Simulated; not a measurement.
# RhFe, r2SCAN +U: a self-consistent calculation at fixed positions

Program: an electronic-structure code (development build), plane waves with its own PAW datasets. The cell matches entry 1541194 of the Crystallography Open Database, at 1.036 times its volume per atom.

## Input

Lengths are in Å, energies in eV and positions fractional. Keys for the starting density, mixing and convergence are left out.

```yaml
crystal:
  lattice:
    - [3.028208, 0.0, 0.0]
    - [0.0, 3.028208, 0.0]
    - [0.0, 0.0, 3.028208]
  atoms:
    - { symbol: Rh, position: [0.5, 0.5, 0.5], spin: 1.0 }
    - { symbol: Fe, position: [0.0, 0.0, 0.0], spin: 4.0 }
kpoints:
  mp_grid: { grid: [6, 6, 6], shift: [0.5, 0.5, 0.5] }
magnetization:
  spin_polarized: true
scf:
  occupations: { method: gaussian, width: 0.2589 }
hamiltonian:
  pseudopotentials: { kind: paw }
  xc: r2scan
  hubbard:
    projectors: all-electron-ortho-atomic
    sites:
      - { species: Fe, l: d, u: 4.07, j: 0.82 }
      - { species: Rh, l: d, u: 2.61, j: 0.46 }
basis:
  ecutwfc: 500
```

## Result

- Free energy: -10899.0198 eV per cell, -5449.5099 eV per atom (its zero depends on the PAW datasets)
- Energy extrapolated to zero smearing: -10899.0090 eV per cell
- Valence electrons: 33
- k-points at the start of the run: 108 (the crystal's symmetry wasn't imposed)
- Spin: collinear
- Total spin moment of the cell: about 4.3 μB

Electrons near each atom are the smooth valence density's integral over a sphere (radii in Å: Rh 1.40, Fe 1.40). The spheres may overlap, only waves up to 11 Å⁻¹ are summed, and the values aren't ionic charges. The spin moments are the program's own, from other spheres that don't overlap.

| Atom | Electrons | Spin moment, μB |
|---|---|---|
| Rh 1 | 16.44 | 0.93 |
| Fe 2 | 15.48 | 3.54 |

Long-wave Fourier components of the smooth valence density, as its integral over the cell times exp(-iG·r), in electrons:

| h k l | d, Å | Re | Im |
|---|---|---|---|
| 0 0 1 | 3.028 | 0.53 | 0.00 |
| 0 1 0 | 3.028 | 0.54 | 0.00 |
| 1 0 0 | 3.028 | 0.54 | 0.00 |
| 0 1 1 | 2.141 | 16.2 | 0.00 |
| 0 1 -1 | 2.141 | 16.2 | 0.00 |
| 1 0 1 | 2.141 | 16.2 | 0.00 |
| 1 0 -1 | 2.141 | 16.2 | 0.00 |
| 1 1 0 | 2.141 | 16.2 | 0.00 |
| 1 -1 0 | 2.141 | 16.3 | 0.00 |
| 1 1 1 | 1.748 | 1.98 | 0.00 |
| 1 1 -1 | 1.748 | 1.98 | 0.00 |
| 1 -1 1 | 1.748 | 2.05 | 0.00 |
| 1 -1 -1 | 1.748 | 2.05 | 0.00 |
| 0 0 2 | 1.514 | 9.80 | 0.00 |

This state isn't known to be the ground state.
